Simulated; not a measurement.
# Ag3SI, a composed functional: a self-consistent calculation at fixed positions

Program: an electronic-structure code (development build), plane waves with its own PAW datasets. The cell matches entry 1510010 of the Crystallography Open Database, at 1.035 times its volume per atom.

## Input

Lengths are in Å, energies in eV and positions fractional. Keys for the starting density, mixing and convergence are left out.

```yaml
crystal:
  lattice:
    - [4.946372, 0.0, 0.0]
    - [0.0, 4.946372, 0.0]
    - [0.0, 0.0, 4.946372]
  atoms:
    - { symbol: Ag, position: [0.5, 0.5, 0.0] }
    - { symbol: Ag, position: [0.0, 0.5, 0.5] }
    - { symbol: Ag, position: [0.5, 0.0, 0.5] }
    - { symbol: S, position: [0.5, 0.5, 0.5] }
    - { symbol: I, position: [0.0, 0.0, 0.0] }
kpoints:
  mp_grid: { grid: [2, 2, 2], shift: [0, 0, 0] }
magnetization:
  spin_polarized: false
scf:
  occupations: { method: fermi_dirac }
hamiltonian:
  pseudopotentials: { kind: paw }
  xc: { preset: r2scan0, exx: 0.297 }
basis:
  ecutwfc: 500
```

## Result

The hybrid ran on the mesh above. Its free energy and density were then corrected to a 4×4×4 mesh, by adding the change that an r2SCAN run showed between the two meshes.

- Free energy: -31244.7799 eV per cell, -6248.9560 eV per atom (its zero depends on the PAW datasets)
- Valence electrons: 80
- k-points at the start of the run: 4
- Spin: not polarised

Electrons near each atom are the smooth valence density's integral over a sphere (radii in Å: Ag 1.40, S 1.32, I 1.40). The spheres may overlap, only waves up to 11 Å⁻¹ are summed, and the values aren't ionic charges.

| Atom | Electrons |
|---|---|
| Ag 1 | 18.00 |
| Ag 2 | 18.00 |
| Ag 3 | 18.00 |
| S 4 | 5.56 |
| I 5 | 15.09 |

Long-wave Fourier components of the smooth valence density, as its integral over the cell times exp(-iG·r), in electrons:

| h k l | d, Å | Re | Im |
|---|---|---|---|
| 0 0 1 | 4.946 | -6.78 | 0.00 |
| 0 1 0 | 4.946 | -6.78 | 0.00 |
| 1 0 0 | 4.946 | -6.78 | 0.00 |
| 0 1 1 | 3.498 | 0.77 | 0.00 |
| 0 1 -1 | 3.498 | 0.77 | 0.00 |
| 1 0 1 | 3.498 | 0.77 | 0.00 |
| 1 0 -1 | 3.498 | 0.77 | 0.00 |
| 1 1 0 | 3.498 | 0.77 | 0.00 |
| 1 -1 0 | 3.498 | 0.77 | 0.00 |
| 1 1 1 | 2.856 | 44.0 | 0.00 |
| 1 1 -1 | 2.856 | 44.0 | 0.00 |
| 1 -1 1 | 2.856 | 44.0 | 0.00 |
| 1 -1 -1 | 2.856 | 44.0 | 0.00 |
| 0 0 2 | 2.473 | 42.5 | 0.00 |

This state isn't known to be the ground state.
